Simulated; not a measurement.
# YRbS2, a composed functional: a self-consistent calculation at fixed positions

Program: an electronic-structure code (development build), plane waves with its own PAW datasets. The cell is strained, with displaced atoms. It was generated, and needn't be a real material.

## Input

Lengths are in Å, energies in eV and positions fractional. Keys for the starting density, mixing and convergence are left out.

```yaml
crystal:
  lattice:
    - [4.062876, 0.093103, 0.082514]
    - [-1.950808, 3.542638, 0.02031]
    - [-1.849325, 1.283593, 7.892689]
  atoms:
    - { symbol: "Y", position: [0.567998, 0.508142, 0.506499] }
    - { symbol: Rb, position: [0.03941, 0.939011, 0.009367] }
    - { symbol: S, position: [0.269142, 0.714071, 0.683255] }
    - { symbol: S, position: [0.810449, 0.246183, 0.261871] }
kpoints:
  mp_grid: { grid: [3, 3, 1], shift: [0, 0, 0] }
magnetization:
  spin_polarized: false
scf:
  occupations: { method: fermi_dirac, width: 0.0448 }
hamiltonian:
  pseudopotentials: { kind: paw }
  xc: { exchange: pbe, correlation: pbe, exx: { coeff: 0.227 } }
basis:
  ecutwfc: 420
```

## Result

The hybrid ran on the mesh above. Its free energy and density were then corrected to a 5×5×3 mesh, by adding the change that a PBE run showed between the two meshes.

- Free energy: -8932.8182 eV per cell, -2233.2045 eV per atom (its zero depends on the PAW datasets)
- Valence electrons: 32
- k-points at the start of the run: 5
- Spin: not polarised

Electrons near each atom are the smooth valence density's integral over a sphere (radii in Å: Y 1.40, Rb 1.40, S 1.32). The spheres may overlap, only waves up to 11 Å⁻¹ are summed, and the values aren't ionic charges.

| Atom | Electrons |
|---|---|
| Y 1 | 8.68 |
| Rb 2 | 7.50 |
| S 3 | 5.42 |
| S 4 | 5.30 |

Long-wave Fourier components of the smooth valence density, as the integral over the cell of the density times exp(-iG·r), in electrons:

| h k l | d, Å | Re | Im |
|---|---|---|---|
| 0 0 1 | 7.905 | -4.34 | -0.63 |
| 0 0 2 | 3.953 | 5.64 | -3.51 |
| 1 0 0 | 3.587 | 0.24 | 1.06 |
| 0 1 0 | 3.528 | -2.09 | 2.12 |
| 0 1 1 | 3.463 | 4.59 | -0.86 |
| 1 -1 -1 | 3.421 | -0.19 | -1.48 |
| 1 0 -1 | 3.397 | 4.26 | -0.47 |
| 1 -1 0 | 3.342 | 3.28 | -2.57 |
| 1 0 1 | 3.149 | 14.6 | -4.20 |
| 0 1 -1 | 3.024 | 14.5 | 1.46 |
| 1 -1 -2 | 2.970 | 11.9 | -6.65 |
| 0 1 2 | 2.906 | 1.45 | 3.06 |
| 1 -1 1 | 2.822 | -0.16 | -0.75 |
| 1 0 -2 | 2.800 | 0.69 | 0.15 |

This state isn't known to be the ground state.
